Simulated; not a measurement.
# S4SbCu3, RPBE with spin-orbit coupling: a self-consistent calculation at fixed positions

Program: an electronic-structure code (development build), plane waves with its own PAW datasets. The cell matches entry 8104122 of the Crystallography Open Database, at 1.024 times its volume per atom.

## Input

Lengths are in Å, energies in eV and positions fractional. Keys for the starting density, mixing and convergence are left out.

```yaml
crystal:
  lattice:
    - [-2.71704284, 2.71704284, 5.42456034]
    - [2.71704284, -2.71704284, 5.42456034]
    - [2.71704284, 2.71704284, -5.42456034]
  atoms:
    - { symbol: S, position: [0.61685, 0.61685, 0.49154] }
    - { symbol: S, position: [0.38315, 0.87469, 0.0] }
    - { symbol: S, position: [0.12531, 0.12531, 0.50846] }
    - { symbol: S, position: [0.87469, 0.38315, 0.0] }
    - { symbol: Sb, position: [0.0, 0.0, 0.0] }
    - { symbol: Cu, position: [0.25, 0.75, 0.5], spin: 1, spin_axis: [0.40873, 0.40873, -0.81602] }
    - { symbol: Cu, position: [0.75, 0.25, 0.5], spin: 1, spin_axis: [0.40873, 0.40873, -0.81602] }
    - { symbol: Cu, position: [0.5, 0.5, 0.0], spin: 1, spin_axis: [0.40873, 0.40873, -0.81602] }
kpoints:
  mp_grid: { grid: [4, 4, 5], shift: [0.5, 0.5, 0.0] }
magnetization:
  noncollinear: true
  spin_orbit: true
scf:
  occupations: { method: fermi_dirac }
hamiltonian:
  pseudopotentials: { kind: paw_fr }
  xc: rpbe
basis:
  ecutwfc: 420
```

## Result

- Free energy: -30011.6128 eV per cell, -3751.4516 eV per atom (its zero depends on the PAW datasets)
- Energy extrapolated to zero smearing: -30011.5927 eV per cell
- Valence electrons: 96
- k-points at the start of the run: 42
- Spin: spinor wavefunctions, with every site's spin moment under 0.01 μB

Electrons near each atom are the smooth valence density's integral over a sphere (radii in Å: S 1.32, Sb 1.40, Cu 1.40). The spheres may overlap, only waves up to 11 Å⁻¹ are summed, and the values aren't ionic charges.

| Atom | Electrons |
|---|---|
| S 1 | 5.45 |
| S 2 | 5.45 |
| S 3 | 5.45 |
| S 4 | 5.45 |
| Sb 5 | 13.21 |
| Cu 6 | 18.67 |
| Cu 7 | 18.67 |
| Cu 8 | 18.57 |

Long-wave Fourier components of the smooth valence density, as its integral over the cell times exp(-iG·r), in electrons:

| h k l | d, Å | Re | Im |
|---|---|---|---|
| 1 1 -1 | 5.425 | -5.98 | 0.00 |
| 0 1 0 | 4.859 | -5.57 | 0.00 |
| 0 1 -1 | 4.859 | -5.57 | 0.00 |
| 1 0 0 | 4.859 | -5.57 | 0.00 |
| 1 0 -1 | 4.859 | -5.57 | 0.00 |
| 0 0 1 | 3.842 | -5.65 | 0.00 |
| 1 -1 0 | 3.842 | -5.65 | 0.00 |
| 0 2 -1 | 3.135 | 53.6 | 11.3 |
| 1 1 0 | 3.135 | 53.6 | -11.3 |
| 1 1 -2 | 3.135 | 53.6 | -11.3 |
| 2 0 -1 | 3.135 | 53.6 | 11.3 |
| 1 2 -2 | 3.011 | -5.68 | 0.00 |
| 1 2 -1 | 3.011 | -5.68 | 0.00 |
| 2 1 -2 | 3.011 | -5.68 | 0.00 |

This state isn't known to be the ground state.
